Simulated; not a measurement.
# Ge6CuCe2, PBE: a self-consistent calculation at fixed positions

Program: an electronic-structure code (development build), plane waves with its own PAW datasets. The cell is strained, with displaced atoms. It was generated, and needn't be a real material.

## Input

Lengths are in Å, energies in eV and positions fractional. Keys for the starting density, mixing and convergence are left out.

```yaml
crystal:
  lattice:
    - [-3.949195, 0.026513, -0.001148]
    - [0.027421, -4.131785, 0.015591]
    - [-0.010677, 2.026055, 10.53519]
  atoms:
    - { symbol: Ge, position: [0.522584, 0.149854, 0.256181] }
    - { symbol: Ge, position: [0.424003, 0.52639, 0.113275] }
    - { symbol: Cu, position: [0.529582, 0.198492, 0.468414] }
    - { symbol: Ge, position: [0.037794, 0.232611, 0.563424] }
    - { symbol: Ge, position: [0.498864, 0.917135, 0.797615] }
    - { symbol: Ce, position: [0.005548, 0.013112, 0.978953] }
    - { symbol: Ge, position: [0.983143, 0.396159, 0.789235] }
    - { symbol: Ce, position: [0.031514, 0.672276, 0.334904] }
    - { symbol: Ge, position: [0.535986, 0.782116, 0.574099] }
kpoints:
  mp_grid: { grid: [5, 5, 2], shift: [0.0, 0.0, 0.5] }
magnetization:
  spin_polarized: false
scf:
  occupations: { method: fermi_dirac }
  lower_state_search: "off"
hamiltonian:
  pseudopotentials: { kind: paw }
  xc: pbe
basis:
  ecutwfc: 420
```

## Result

- Free energy: -45548.1155 eV per cell, -5060.9017 eV per atom (its zero depends on the PAW datasets)
- Energy extrapolated to zero smearing: -45547.9561 eV per cell
- Valence electrons: 127
- k-points at the start of the run: 25
- Spin: not polarised

Electrons near each atom are the smooth valence density's integral over a sphere (radii in Å: Ge 1.40, Cu 1.40, Ce 1.40). The spheres may overlap, only waves up to 11 Å⁻¹ are summed, and the values aren't ionic charges.

| Atom | Electrons |
|---|---|
| Ge 1 | 13.25 |
| Ge 2 | 13.06 |
| Cu 3 | 19.38 |
| Ge 4 | 13.35 |
| Ge 5 | 13.10 |
| Ce 6 | 9.50 |
| Ge 7 | 12.98 |
| Ce 8 | 9.47 |
| Ge 9 | 13.19 |

Long-wave Fourier components of the smooth valence density, as its integral over the cell times exp(-iG·r), in electrons:

| h k l | d, Å | Re | Im |
|---|---|---|---|
| 0 0 1 | 10.543 | -20.3 | 3.30 |
| 0 0 2 | 5.271 | 4.62 | -0.44 |
| 0 1 0 | 4.060 | 8.62 | -18.5 |
| 0 1 -1 | 4.049 | -2.78 | 8.15 |
| 1 0 0 | 3.949 | -23.4 | -1.16 |
| 1 0 -1 | 3.699 | 13.9 | -20.8 |
| 1 0 1 | 3.697 | 7.28 | 9.17 |
| 0 1 1 | 3.574 | -13.3 | 18.3 |
| 0 1 -2 | 3.550 | 1.07 | -18.3 |
| 0 0 3 | 3.514 | -27.2 | 0.85 |
| 1 0 -2 | 3.161 | 3.02 | -8.18 |
| 1 0 2 | 3.160 | -7.28 | 7.41 |
| 0 1 2 | 2.962 | 9.04 | 3.03 |
| 0 1 -3 | 2.940 | 1.77 | -0.96 |

This state isn't known to be the ground state.
